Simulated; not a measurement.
# Be2Tm2Sb2, r2SCAN: a self-consistent calculation at fixed positions

Program: an electronic-structure code (development build), plane waves with its own PAW datasets. The cell is a known structure type with other elements put in, then strained and with its atoms displaced. It was generated, and needn't be a real material.

## Input

Lengths are in Å, energies in eV and positions fractional. Keys for the starting density, mixing and convergence are left out.

```yaml
crystal:
  lattice:
    - [4.540671, 0.012691, 0.047467]
    - [-2.259345, 3.960889, -0.016719]
    - [0.077005, 0.01314, 7.392807]
  atoms:
    - { symbol: Be, position: [0.321768, 0.69396, 0.007013] }
    - { symbol: Be, position: [0.714064, 0.306174, 0.527389] }
    - { symbol: Tm, position: [0.997767, 0.006393, 0.177429] }
    - { symbol: Tm, position: [0.977176, 0.992743, 0.690672] }
    - { symbol: Sb, position: [0.307869, 0.638652, 0.402723] }
    - { symbol: Sb, position: [0.720765, 0.353001, 0.911947] }
kpoints:
  mp_grid: { grid: [5, 5, 3], shift: [0.5, 0.0, 0.0] }
magnetization:
  spin_polarized: false
scf:
  occupations: { method: fermi_dirac, width: 0.0277 }
  lower_state_search: standard
hamiltonian:
  pseudopotentials: { kind: paw }
  xc: r2scan
basis:
  ecutwfc: 500
```

## Result

- Free energy: -39030.2256 eV per cell, -6505.0376 eV per atom (its zero depends on the PAW datasets)
- Energy extrapolated to zero smearing: -39030.1936 eV per cell
- Valence electrons: 80
- k-points at the start of the run: 38
- Spin: not polarised

Electrons near each atom are the smooth valence density's integral over a sphere (radii in Å: Be 1.31, Tm 1.40, Sb 1.40). The spheres may overlap, only waves up to 11 Å⁻¹ are summed, and the values aren't ionic charges.

| Atom | Electrons |
|---|---|
| Be 1 | 1.61 |
| Be 2 | 1.62 |
| Tm 3 | 20.94 |
| Tm 4 | 20.96 |
| Sb 5 | 13.20 |
| Sb 6 | 13.25 |

Long-wave Fourier components of the smooth valence density, as its integral over the cell times exp(-iG·r), in electrons:

| h k l | d, Å | Re | Im |
|---|---|---|---|
| 0 0 1 | 7.392 | 2.08 | 0.27 |
| 0 1 0 | 3.967 | 22.0 | -0.26 |
| 1 0 0 | 3.950 | 29.6 | 3.46 |
| 1 -1 0 | 3.931 | 22.0 | 4.42 |
| 0 0 2 | 3.696 | -13.8 | -7.16 |
| 1 0 1 | 3.513 | -10.3 | 15.4 |
| 0 1 1 | 3.501 | 8.88 | -11.1 |
| 1 -1 1 | 3.494 | 7.92 | -13.1 |
| 0 1 -1 | 3.490 | -5.97 | -13.3 |
| 1 0 -1 | 3.455 | 15.3 | 12.2 |
| 1 -1 -1 | 3.447 | -8.48 | -12.3 |
| 1 0 2 | 2.726 | -20.1 | -26.5 |
| 1 -1 2 | 2.715 | -24.0 | -31.9 |
| 0 1 2 | 2.709 | -24.3 | -31.9 |

This state isn't known to be the ground state.
